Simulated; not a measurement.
# P2Eu2Ag2, PBE: a self-consistent calculation at fixed positions

Program: an electronic-structure code (development build), plane waves with its own PAW datasets. The cell is a known structure type with other elements put in, at an estimated volume. It was generated, and needn't be a real material.

## Input

Lengths are in Å, energies in eV and positions fractional. Keys for the starting density, mixing and convergence are left out.

```yaml
crystal:
  lattice:
    - [2.266648, 3.925948, 0.0]
    - [-2.266648, 3.925948, 0.0]
    - [0.0, 0.0, 7.8968]
  atoms:
    - { symbol: P, position: [0.3333, 0.3334, 0.25] }
    - { symbol: P, position: [0.6666, 0.6667, 0.75] }
    - { symbol: Eu, position: [0.0, 0.0, 0.0] }
    - { symbol: Eu, position: [0.0, 0.0, 0.5] }
    - { symbol: Ag, position: [0.3333, 0.3334, 0.75] }
    - { symbol: Ag, position: [0.6666, 0.6667, 0.25] }
kpoints:
  mp_grid: { grid: [5, 5, 3], shift: [0.0, 0.0, 0.0] }
magnetization:
  spin_polarized: false
scf:
  occupations: { method: cold, width: 0.0101 }
  lower_state_search: "off"
hamiltonian:
  pseudopotentials: { kind: paw }
  xc: pbe
basis:
  ecutwfc: 420
```

## Result

- Free energy: -34215.5820 eV per cell, -5702.5970 eV per atom (its zero depends on the PAW datasets)
- Energy extrapolated to zero smearing: -34215.5823 eV per cell
- Valence electrons: 82
- k-points at the start of the run: 18
- Spin: not polarised

Electrons near each atom are the smooth valence density's integral over a sphere (radii in Å: P 1.39, Eu 1.40, Ag 1.40). The spheres may overlap, only waves up to 11 Å⁻¹ are summed, and the values aren't ionic charges.

| Atom | Electrons |
|---|---|
| P 1 | 4.41 |
| P 2 | 4.41 |
| Eu 3 | 14.69 |
| Eu 4 | 14.69 |
| Ag 5 | 18.13 |
| Ag 6 | 18.13 |

Long-wave Fourier components of the smooth valence density, as its integral over the cell times exp(-iG·r), in electrons:

| h k l | d, Å | Re | Im |
|---|---|---|---|
| 0 0 2 | 3.948 | -11.6 | 0.00 |
| 0 1 0 | 3.926 | 5.88 | 0.01 |
| 1 0 0 | 3.926 | 5.88 | -0.01 |
| 1 1 0 | 3.926 | 5.89 | 0.00 |
| 0 1 1 | 3.515 | 20.0 | -0.01 |
| 0 1 -1 | 3.515 | -20.0 | 0.01 |
| 1 0 1 | 3.515 | 20.0 | 0.01 |
| 1 0 -1 | 3.515 | -20.0 | -0.01 |
| 1 1 1 | 3.515 | -20.0 | 0.00 |
| 1 1 -1 | 3.515 | 20.0 | 0.00 |
| 0 1 2 | 2.784 | 31.3 | 0.00 |
| 0 1 -2 | 2.784 | 31.3 | 0.00 |
| 1 0 2 | 2.784 | 31.3 | 0.00 |
| 1 0 -2 | 2.784 | 31.3 | 0.00 |

A later search on this cell and these settings reached a state 5.1 meV per atom lower, so the state above isn't the ground state.
